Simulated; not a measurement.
# TmHg, a composed functional: a self-consistent calculation at fixed positions

Program: an electronic-structure code (development build), plane waves with its own PAW datasets. The cell is strained, with displaced atoms. It was generated, and needn't be a real material.

## Input

Lengths are in Å, energies in eV and positions fractional. Keys for the starting density, mixing and convergence are left out.

```yaml
crystal:
  lattice:
    - [3.692211, 0.027611, 0.006118]
    - [0.027611, 3.696452, -0.013626]
    - [0.006118, -0.013626, 3.761545]
  atoms:
    - { symbol: Tm, position: [0.523883, 0.494155, 0.482054] }
    - { symbol: Hg, position: [0.930395, 0.956806, 0.039754] }
kpoints:
  mp_grid: { grid: [5, 5, 5], shift: [0.5, 0.0, 0.0] }
magnetization:
  spin_polarized: false
scf:
  occupations: { method: fermi_dirac }
  lower_state_search: standard
hamiltonian:
  pseudopotentials: { kind: paw }
  xc: { exchange: r2scan, correlation: pbe }
basis:
  ecutwfc: 500
```

## Result

- Free energy: -26746.6904 eV per cell, -13373.3452 eV per atom (its zero depends on the PAW datasets)
- Energy extrapolated to zero smearing: -26746.5446 eV per cell
- Valence electrons: 43
- k-points at the start of the run: 63
- Spin: not polarised

Electrons near each atom are the smooth valence density's integral over a sphere (radii in Å: Tm 1.40, Hg 1.40). The spheres may overlap, only waves up to 11 Å⁻¹ are summed, and the values aren't ionic charges.

| Atom | Electrons |
|---|---|
| Tm 1 | 20.89 |
| Hg 2 | 18.71 |

Long-wave Fourier components of the smooth valence density, as the integral over the cell of the density times exp(-iG·r), in electrons:

| h k l | d, Å | Re | Im |
|---|---|---|---|
| 0 0 1 | 3.761 | -3.28 | -5.65 |
| 0 1 0 | 3.696 | -3.47 | 3.27 |
| 1 0 0 | 3.692 | -4.12 | 8.82 |
| 0 1 -1 | 2.646 | 24.2 | 4.42 |
| 1 0 1 | 2.639 | 25.5 | 1.52 |
| 1 1 0 | 2.632 | 22.8 | 5.55 |
| 1 0 -1 | 2.630 | 22.6 | 3.23 |
| 0 1 1 | 2.627 | 25.4 | 2.40 |
| 1 -1 0 | 2.593 | 24.9 | -0.88 |
| 1 1 -1 | 2.159 | -7.39 | 9.89 |
| 1 1 1 | 2.154 | -4.91 | 3.82 |
| 1 -1 1 | 2.142 | -4.01 | 0.21 |
| 1 -1 -1 | 2.127 | -4.20 | 7.09 |
| 0 0 2 | 1.881 | 16.8 | -0.91 |

This state isn't known to be the ground state. Spin polarisation was switched off, and a magnetic state may lie much lower.
